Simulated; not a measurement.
# Rh4S8Au2As2, r2SCAN: a self-consistent calculation at fixed positions

Program: an electronic-structure code (development build), plane waves with its own PAW datasets. The cell is a crystal's, with a point defect. It was generated, and needn't be a real material.

## Input

Lengths are in Å, energies in eV and positions fractional. Keys for the starting density, mixing and convergence are left out.

```yaml
crystal:
  lattice:
    - [6.222354, -0.11051, 0.006636]
    - [-0.114103, 6.366675, -0.041651]
    - [-0.583679, -0.046752, 8.644332]
  atoms:
    - { symbol: Rh, position: [0.913386, 0.482933, 0.24267] }
    - { symbol: S, position: [0.118941, 0.003198, 0.748779] }
    - { symbol: S, position: [0.117944, 0.512648, 0.758843] }
    - { symbol: S, position: [0.931323, 0.9548, 0.222949] }
    - { symbol: S, position: [0.462301, 0.280842, 0.133865] }
    - { symbol: Rh, position: [0.574172, 0.722306, 0.86801] }
    - { symbol: S, position: [0.325224, 0.251433, 0.512279] }
    - { symbol: S, position: [0.687962, 0.777412, 0.483187] }
    - { symbol: Au, position: [0.004078, 0.499274, 0.001915] }
    - { symbol: Au, position: [0.986649, 0.974891, 0.966694] }
    - { symbol: As, position: [0.281697, 0.239393, 0.74054] }
    - { symbol: As, position: [0.734948, 0.725082, 0.287993] }
    - { symbol: Rh, position: [0.78478, 0.244355, 0.545406] }
    - { symbol: Rh, position: [0.200845, 0.759751, 0.469869] }
    - { symbol: S, position: [0.555772, 0.259565, 0.848177] }
    - { symbol: S, position: [0.47501, 0.744497, 0.149343] }
kpoints:
  mp_grid: { grid: [3, 3, 2], shift: [0.5, 0.5, 0.5] }
magnetization:
  spin_polarized: false
scf:
  occupations: { method: fermi_dirac, width: 0.0325 }
  lower_state_search: "off"
hamiltonian:
  pseudopotentials: { kind: paw }
  xc: r2scan
basis:
  ecutwfc: 500
```

## Result

- Free energy: -68941.8641 eV per cell, -4308.8665 eV per atom (its zero depends on the PAW datasets)
- Energy extrapolated to zero smearing: -68941.8332 eV per cell
- Valence electrons: 184
- k-points at the start of the run: 9
- Spin: not polarised

Electrons near each atom are the smooth valence density's integral over a sphere (radii in Å: Rh 1.40, S 1.32, Au 1.40, As 1.40). The spheres may overlap, only waves up to 11 Å⁻¹ are summed, and the values aren't ionic charges.

| Atom | Electrons |
|---|---|
| Rh 1 | 16.85 |
| S 2 | 6.40 |
| S 3 | 5.61 |
| S 4 | 5.70 |
| S 5 | 4.90 |
| Rh 6 | 15.75 |
| S 7 | 5.44 |
| S 8 | 6.05 |
| Au 9 | 18.19 |
| Au 10 | 18.14 |
| As 11 | 16.17 |
| As 12 | 16.66 |
| Rh 13 | 15.67 |
| Rh 14 | 15.69 |
| S 15 | 5.64 |
| S 16 | 5.51 |

Long-wave Fourier components of the smooth valence density, as its integral over the cell times exp(-iG·r), in electrons:

| h k l | d, Å | Re | Im |
|---|---|---|---|
| 0 0 1 | 8.644 | 11.9 | 2.37 |
| 0 1 0 | 6.363 | -13.5 | 12.5 |
| 1 0 0 | 6.206 | 30.2 | 11.5 |
| 1 0 -1 | 5.208 | -13.6 | 17.0 |
| 0 1 -1 | 5.157 | -30.0 | -8.04 |
| 0 1 1 | 5.093 | 20.0 | 21.5 |
| 1 0 1 | 4.889 | 39.1 | -10.5 |
| 1 -1 0 | 4.526 | 4.82 | -3.96 |
| 1 1 0 | 4.364 | -14.5 | -10.2 |
| 0 0 2 | 4.322 | 8.41 | 14.8 |
| 1 -1 -1 | 4.076 | 27.0 | -7.87 |
| 1 1 -1 | 3.986 | -13.1 | -13.0 |
| 1 -1 1 | 3.946 | 10.7 | 19.4 |
| 1 1 1 | 3.811 | -19.4 | 5.99 |

This state isn't known to be the ground state.
